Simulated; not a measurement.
# LaO, BLYP: a self-consistent calculation at fixed positions

Program: an electronic-structure code (development build), plane waves with its own PAW datasets. The cell is a known structure type with other elements put in, at an estimated volume. It was generated, and needn't be a real material.

## Input

Lengths are in Å, energies in eV and positions fractional. Keys for the starting density, mixing and convergence are left out.

```yaml
crystal:
  lattice:
    - [0.0, 2.623797, 2.623797]
    - [2.623797, 0.0, 2.623797]
    - [2.623797, 2.623797, 0.0]
  atoms:
    - { symbol: La, position: [0.0, 0.0, 0.0] }
    - { symbol: O, position: [0.5, 0.5, 0.5] }
kpoints:
  mp_grid: { grid: [6, 6, 6], shift: [0.0, 0.0, 0.0] }
magnetization:
  spin_polarized: false
scf:
  occupations: { method: fermi_dirac, width: 0.02 }
  lower_state_search: "off"
hamiltonian:
  pseudopotentials: { kind: paw }
  xc: blyp
basis:
  ecutwfc: 420
```

## Result

- Free energy: -6841.6596 eV per cell, -3420.8298 eV per atom (its zero depends on the PAW datasets)
- Energy extrapolated to zero smearing: -6841.6590 eV per cell
- Valence electrons: 17
- k-points at the start of the run: 16
- Spin: not polarised

Electrons near each atom are the smooth valence density's integral over a sphere (radii in Å: La 1.40, O 0.95). The spheres may overlap, only waves up to 11 Å⁻¹ are summed, and the values aren't ionic charges.

| Atom | Electrons |
|---|---|
| La 1 | 8.32 |
| O 2 | 5.63 |

Long-wave Fourier components of the smooth valence density, as its integral over the cell times exp(-iG·r), in electrons:

| h k l | d, Å | Re | Im |
|---|---|---|---|
| 0 0 1 | 3.030 | -0.44 | 0.00 |
| 0 1 0 | 3.030 | -0.44 | 0.00 |
| 1 0 0 | 3.030 | -0.44 | 0.00 |
| 1 1 1 | 3.030 | -0.44 | 0.00 |
| 0 1 1 | 2.624 | 7.25 | 0.00 |
| 1 0 1 | 2.624 | 7.25 | 0.00 |
| 1 1 0 | 2.624 | 7.25 | 0.00 |
| 0 1 -1 | 1.855 | 3.69 | 0.00 |
| 1 0 -1 | 1.855 | 3.69 | 0.00 |
| 1 1 2 | 1.855 | 3.69 | 0.00 |
| 1 2 1 | 1.855 | 3.69 | 0.00 |
| 1 -1 0 | 1.855 | 3.69 | 0.00 |
| 2 1 1 | 1.855 | 3.69 | 0.00 |
| 0 1 2 | 1.582 | -1.67 | 0.00 |

This state isn't known to be the ground state.
